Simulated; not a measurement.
# Ge3YCo, PBE: a self-consistent calculation at fixed positions

Program: an electronic-structure code (development build), plane waves with its own PAW datasets. The cell is a known structure type with other elements put in, then strained and with its atoms displaced. It was generated, and needn't be a real material.

## Input

Lengths are in Å, energies in eV and positions fractional. Keys for the starting density, mixing and convergence are left out.

```yaml
crystal:
  lattice:
    - [0.019713, 4.359287, 0.007478]
    - [4.371269, 0.019713, 0.011126]
    - [2.18287, 2.181018, -4.901938]
  atoms:
    - { symbol: Ge, position: [0.77497, 0.730567, 0.461519] }
    - { symbol: "Y", position: [0.283527, 0.271468, 0.328238] }
    - { symbol: Ge, position: [0.60823, 0.046787, 0.80431] }
    - { symbol: Ge, position: [0.109476, 0.554834, 0.803043] }
    - { symbol: Co, position: [0.025997, 0.992811, 0.016831] }
kpoints:
  mp_grid: { grid: [5, 5, 4], shift: [0.5, 0.0, 0.0] }
magnetization:
  spin_polarized: false
scf:
  occupations: { method: methfessel_paxton, width: 0.0474 }
  lower_state_search: "off"
hamiltonian:
  pseudopotentials: { kind: paw }
  xc: pbe
basis:
  ecutwfc: 420
```

## Result

- Free energy: -21861.9368 eV per cell, -4372.3874 eV per atom (its zero depends on the PAW datasets)
- Energy extrapolated to zero smearing: -21861.9367 eV per cell
- Valence electrons: 70
- k-points at the start of the run: 51
- Spin: not polarised

Electrons near each atom are the smooth valence density's integral over a sphere (radii in Å: Ge 1.40, Y 1.40, Co 1.39). The spheres may overlap, only waves up to 11 Å⁻¹ are summed, and the values aren't ionic charges.

| Atom | Electrons |
|---|---|
| Ge 1 | 13.12 |
| Y 2 | 8.81 |
| Ge 3 | 12.98 |
| Ge 4 | 13.01 |
| Co 5 | 17.08 |

Long-wave Fourier components of the smooth valence density, as its integral over the cell times exp(-iG·r), in electrons:

| h k l | d, Å | Re | Im |
|---|---|---|---|
| 0 0 1 | 4.911 | 7.57 | 11.0 |
| 0 1 0 | 4.001 | 12.2 | 5.39 |
| 1 0 0 | 3.989 | 14.4 | 1.85 |
| 0 1 1 | 3.986 | 12.3 | -6.98 |
| 1 0 1 | 3.979 | 9.46 | -10.5 |
| 1 1 1 | 3.101 | 6.96 | -1.71 |
| 1 -1 0 | 3.073 | 8.96 | 1.26 |
| 1 1 0 | 2.629 | -11.0 | 15.3 |
| 0 1 -1 | 2.627 | 15.1 | -5.56 |
| 1 0 -1 | 2.622 | 12.3 | -7.61 |
| 1 1 2 | 2.615 | 2.19 | -29.5 |
| 0 1 2 | 2.614 | 10.1 | 7.08 |
| 1 0 2 | 2.614 | 12.0 | 5.72 |
| 1 -1 1 | 2.606 | -11.5 | -20.4 |

This state isn't known to be the ground state.
